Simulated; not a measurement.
# Ta, r2SCAN: a self-consistent calculation at fixed positions

Program: an electronic-structure code (development build), plane waves with its own PAW datasets. The cell is a known structure type with other elements put in, at an estimated volume. It was generated, and needn't be a real material.

## Input

Lengths are in Å, energies in eV and positions fractional. Keys for the starting density, mixing and convergence are left out.

```yaml
crystal:
  lattice:
    - [-1.655437, 1.655437, 1.655437]
    - [1.655437, -1.655437, 1.655437]
    - [1.655437, 1.655437, -1.655437]
  atoms:
    - { symbol: Ta, position: [0.0, 0.0, 0.0] }
kpoints:
  mp_grid: { grid: [8, 8, 8], shift: [0.5, 0.5, 0.5] }
magnetization:
  spin_polarized: false
scf:
  occupations: { method: cold, width: 0.0112 }
  lower_state_search: "off"
hamiltonian:
  pseudopotentials: { kind: paw }
  xc: r2scan
basis:
  ecutwfc: 500
```

## Result

- Free energy: -9944.3020 eV per cell, -9944.3020 eV per atom (its zero depends on the PAW datasets)
- Energy extrapolated to zero smearing: -9944.3020 eV per cell
- Valence electrons: 13
- k-points at the start of the run: 26
- Spin: not polarised

Electrons near each atom are the smooth valence density's integral over a sphere (radii in Å: Ta 1.40). The spheres may overlap, only waves up to 11 Å⁻¹ are summed, and the values aren't ionic charges.

| Atom | Electrons |
|---|---|
| Ta 1 | 11.32 |

Long-wave Fourier components of the smooth valence density, as its integral over the cell times exp(-iG·r), in electrons:

| h k l | d, Å | Re | Im |
|---|---|---|---|
| 0 0 1 | 2.341 | 4.58 | 0.00 |
| 0 1 0 | 2.341 | 4.58 | 0.00 |
| 0 1 -1 | 2.341 | 4.58 | 0.00 |
| 1 0 0 | 2.341 | 4.58 | 0.00 |
| 1 0 -1 | 2.341 | 4.58 | 0.00 |
| 1 -1 0 | 2.341 | 4.58 | 0.00 |
| 1 1 -1 | 1.655 | 2.20 | 0.00 |
| 1 -1 1 | 1.655 | 2.20 | 0.00 |
| 1 -1 -1 | 1.655 | 2.20 | 0.00 |
| 0 1 1 | 1.352 | 1.02 | 0.00 |
| 0 1 -2 | 1.352 | 1.02 | 0.00 |
| 0 2 -1 | 1.352 | 1.02 | 0.00 |
| 1 0 1 | 1.352 | 1.02 | 0.00 |
| 1 0 -2 | 1.352 | 1.02 | 0.00 |

This state isn't known to be the ground state.
